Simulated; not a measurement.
# Cu2Ba2Te6Y2, PBE: a self-consistent calculation at fixed positions

Program: an electronic-structure code (development build), plane waves with its own PAW datasets. The cell is strained, with displaced atoms. It was generated, and needn't be a real material.

## Input

Lengths are in Å, energies in eV and positions fractional. Keys for the starting density, mixing and convergence are left out.

```yaml
crystal:
  lattice:
    - [4.511293, -0.018547, -0.005515]
    - [2.286635, -7.336323, -0.007236]
    - [0.014144, -0.006874, -11.551379]
  atoms:
    - { symbol: Cu, position: [0.454194, 0.071996, 0.751313] }
    - { symbol: Cu, position: [0.528545, 0.936866, 0.253414] }
    - { symbol: Ba, position: [0.725741, 0.509653, 0.747354] }
    - { symbol: Ba, position: [0.269305, 0.494075, 0.248485] }
    - { symbol: Te, position: [0.355352, 0.277324, 0.931433] }
    - { symbol: Te, position: [0.627515, 0.724517, 0.450801] }
    - { symbol: Te, position: [0.623154, 0.72382, 0.058816] }
    - { symbol: Te, position: [0.377721, 0.271891, 0.554459] }
    - { symbol: "Y", position: [0.016531, 0.990002, 0.999243] }
    - { symbol: "Y", position: [0.999494, 0.004563, 0.496761] }
    - { symbol: Te, position: [0.064502, 0.856096, 0.751515] }
    - { symbol: Te, position: [0.949018, 0.134345, 0.235624] }
kpoints:
  mp_grid: { grid: [4, 3, 2], shift: [0.5, 0.0, 0.0] }
magnetization:
  spin_polarized: false
scf:
  occupations: { method: fermi_dirac }
  lower_state_search: "off"
hamiltonian:
  pseudopotentials: { kind: paw }
  xc: pbe
basis:
  ecutwfc: 420
```

## Result

- Free energy: -74741.4299 eV per cell, -6228.4525 eV per atom (its zero depends on the PAW datasets)
- Energy extrapolated to zero smearing: -74741.4294 eV per cell
- Valence electrons: 176
- k-points at the start of the run: 12
- Spin: not polarised

Electrons near each atom are the smooth valence density's integral over a sphere (radii in Å: Cu 1.40, Ba 1.40, Te 1.40, Y 1.40). The spheres may overlap, only waves up to 11 Å⁻¹ are summed, and the values aren't ionic charges.

| Atom | Electrons |
|---|---|
| Cu 1 | 18.40 |
| Cu 2 | 18.37 |
| Ba 3 | 7.34 |
| Ba 4 | 7.32 |
| Te 5 | 14.21 |
| Te 6 | 14.18 |
| Te 7 | 14.21 |
| Te 8 | 14.21 |
| Y 9 | 8.81 |
| Y 10 | 8.77 |
| Te 11 | 14.23 |
| Te 12 | 14.26 |

Long-wave Fourier components of the smooth valence density, as its integral over the cell times exp(-iG·r), in electrons:

| h k l | d, Å | Re | Im |
|---|---|---|---|
| 0 0 1 | 11.551 | 0.41 | 1.28 |
| 0 1 0 | 7.327 | 45.0 | 0.12 |
| 0 1 1 | 6.191 | 12.4 | -1.31 |
| 0 1 -1 | 6.184 | -11.7 | 1.25 |
| 0 0 2 | 5.776 | -18.4 | -0.63 |
| 0 1 2 | 4.538 | -24.8 | 1.81 |
| 0 1 -2 | 4.533 | -26.2 | 1.94 |
| 1 1 0 | 4.322 | -25.4 | -2.52 |
| 1 0 0 | 4.301 | -29.9 | -4.28 |
| 1 1 1 | 4.051 | -19.4 | -2.52 |
| 1 1 -1 | 4.044 | 21.4 | -0.33 |
| 1 0 1 | 4.034 | 20.3 | -2.28 |
| 1 0 -1 | 4.028 | -15.0 | -1.31 |
| 0 0 3 | 3.850 | -7.16 | 0.60 |

This state isn't known to be the ground state.
